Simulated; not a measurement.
# F6CoSn, r2SCAN: a self-consistent calculation at fixed positions

Program: an electronic-structure code (development build), plane waves with its own PAW datasets. The cell is strained, with displaced atoms. It was generated, and needn't be a real material.

## Input

Lengths are in Å, energies in eV and positions fractional. Keys for the starting density, mixing and convergence are left out.

```yaml
crystal:
  lattice:
    - [5.200355, 0.010108, 0.012558]
    - [-2.591424, 4.478049, -0.015868]
    - [0.005357, -2.998601, 4.602626]
  atoms:
    - { symbol: F, position: [0.471536, 0.257191, 0.253906] }
    - { symbol: F, position: [0.03434, 0.457232, 0.240989] }
    - { symbol: F, position: [0.795096, 0.849013, 0.228957] }
    - { symbol: F, position: [0.527423, 0.744815, 0.735432] }
    - { symbol: F, position: [0.976679, 0.562055, 0.751133] }
    - { symbol: F, position: [0.219909, 0.177022, 0.738882] }
    - { symbol: Co, position: [0.507334, 0.974332, 0.494028] }
    - { symbol: Sn, position: [0.019582, 0.020158, 0.97931] }
kpoints:
  mp_grid: { grid: [4, 5, 4], shift: [0.5, 0.5, 0.0] }
magnetization:
  spin_polarized: true
scf:
  occupations: { method: fermi_dirac, width: 0.0468 }
hamiltonian:
  pseudopotentials: { kind: paw }
  xc: r2scan
basis:
  ecutwfc: 500
```

## Result

- Free energy: -16029.3373 eV per cell, -2003.6672 eV per atom (its zero depends on the PAW datasets)
- Energy extrapolated to zero smearing: -16029.3373 eV per cell
- Valence electrons: 73
- k-points at the start of the run: 40
- Spin: collinear
- Total spin moment of the cell: about 3.0 μB

Electrons near each atom are the smooth valence density's integral over a sphere (radii in Å: F 0.96, Co 1.39, Sn 1.40). The spheres may overlap, only waves up to 11 Å⁻¹ are summed, and the values aren't ionic charges. The spin moments are the program's own, from other spheres that don't overlap.

| Atom | Electrons | Spin moment, μB |
|---|---|---|
| F 1 | 6.67 | 0.02 |
| F 2 | 6.73 | 0.03 |
| F 3 | 6.72 | 0.03 |
| F 4 | 6.67 | 0.04 |
| F 5 | 6.73 | 0.02 |
| F 6 | 6.75 | 0.02 |
| Co 7 | 15.50 | 2.71 |
| Sn 8 | 12.54 | 0.00 |

Long-wave Fourier components of the smooth valence density, as the integral over the cell of the density times exp(-iG·r), in electrons:

| h k l | d, Å | Re | Im |
|---|---|---|---|
| 0 0 1 | 4.596 | -3.98 | 0.78 |
| 1 0 0 | 4.286 | -1.24 | -1.17 |
| 0 1 -1 | 4.269 | 1.64 | -3.13 |
| 1 -1 0 | 4.262 | -0.05 | 3.06 |
| 1 -1 1 | 3.774 | 20.0 | -0.79 |
| 1 0 -1 | 3.768 | 16.2 | -1.97 |
| 0 1 0 | 3.751 | 16.7 | 1.20 |
| 1 0 1 | 2.741 | 26.6 | 0.48 |
| 0 1 -2 | 2.738 | 22.1 | -1.17 |
| 1 -1 -1 | 2.726 | 20.6 | -3.87 |
| 2 -1 0 | 2.600 | 5.90 | -3.70 |
| 1 1 -1 | 2.596 | 2.17 | 0.17 |
| 1 -2 1 | 2.587 | 6.09 | -3.99 |
| 1 -1 2 | 2.357 | -5.54 | 1.69 |

This state isn't known to be the ground state.
